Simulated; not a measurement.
# Pt4Sn2Ca4, r2SCAN: a self-consistent calculation at fixed positions

Program: an electronic-structure code (development build), plane waves with its own PAW datasets. The cell is a known structure type with other elements put in, then strained and with its atoms displaced. It was generated, and needn't be a real material.

## Input

Lengths are in Å, energies in eV and positions fractional. Keys for the starting density, mixing and convergence are left out.

```yaml
crystal:
  lattice:
    - [5.002253, 2.895838, -0.09173]
    - [5.062758, -2.999161, -0.004488]
    - [1.709294, 0.098171, -7.842275]
  atoms:
    - { symbol: Pt, position: [0.233704, 0.016731, 0.986576] }
    - { symbol: Pt, position: [0.994813, 0.751296, 0.502152] }
    - { symbol: Pt, position: [0.744152, 0.995437, 0.989899] }
    - { symbol: Pt, position: [0.993858, 0.248598, 0.493894] }
    - { symbol: Sn, position: [0.086544, 0.91104, 0.749829] }
    - { symbol: Sn, position: [0.889795, 0.114448, 0.240494] }
    - { symbol: Ca, position: [0.494094, 0.219901, 0.65988] }
    - { symbol: Ca, position: [0.771037, 0.526793, 0.854954] }
    - { symbol: Ca, position: [0.519919, 0.787846, 0.361568] }
    - { symbol: Ca, position: [0.232442, 0.463038, 0.148864] }
kpoints:
  mp_grid: { grid: [4, 4, 3], shift: [0.5, 0.5, 0.5] }
magnetization:
  spin_polarized: false
scf:
  occupations: { method: fermi_dirac }
  lower_state_search: "off"
hamiltonian:
  pseudopotentials: { kind: paw }
  xc: r2scan
basis:
  ecutwfc: 500
```

## Result

- Free energy: -69519.9514 eV per cell, -6951.9951 eV per atom (its zero depends on the PAW datasets)
- Energy extrapolated to zero smearing: -69519.8935 eV per cell
- Valence electrons: 140
- k-points at the start of the run: 24
- Spin: not polarised

Electrons near each atom are the smooth valence density's integral over a sphere (radii in Å: Pt 1.40, Sn 1.40, Ca 1.40). The spheres may overlap, only waves up to 11 Å⁻¹ are summed, and the values aren't ionic charges.

| Atom | Electrons |
|---|---|
| Pt 1 | 17.18 |
| Pt 2 | 17.06 |
| Pt 3 | 17.19 |
| Pt 4 | 17.11 |
| Sn 5 | 12.76 |
| Sn 6 | 12.59 |
| Ca 7 | 8.44 |
| Ca 8 | 8.42 |
| Ca 9 | 8.40 |
| Ca 10 | 8.39 |

Long-wave Fourier components of the smooth valence density, as its integral over the cell times exp(-iG·r), in electrons:

| h k l | d, Å | Re | Im |
|---|---|---|---|
| 0 0 1 | 7.823 | 0.87 | 2.66 |
| 0 1 0 | 5.111 | 36.6 | -3.20 |
| 1 0 0 | 4.993 | 35.7 | 3.18 |
| 1 1 0 | 4.905 | 12.2 | 0.06 |
| 1 1 1 | 4.648 | -2.03 | 1.13 |
| 1 0 1 | 4.501 | -15.6 | -0.69 |
| 0 1 1 | 4.468 | 14.1 | 0.51 |
| 0 1 -1 | 4.112 | 21.6 | -5.31 |
| 1 0 -1 | 3.967 | -18.5 | -0.94 |
| 0 0 2 | 3.912 | 25.4 | 4.04 |
| 1 1 -1 | 3.793 | 0.12 | -0.40 |
| 1 1 2 | 3.457 | 7.61 | -3.54 |
| 1 0 2 | 3.310 | 1.88 | -0.22 |
| 0 1 2 | 3.251 | -0.84 | 4.77 |

This state isn't known to be the ground state.
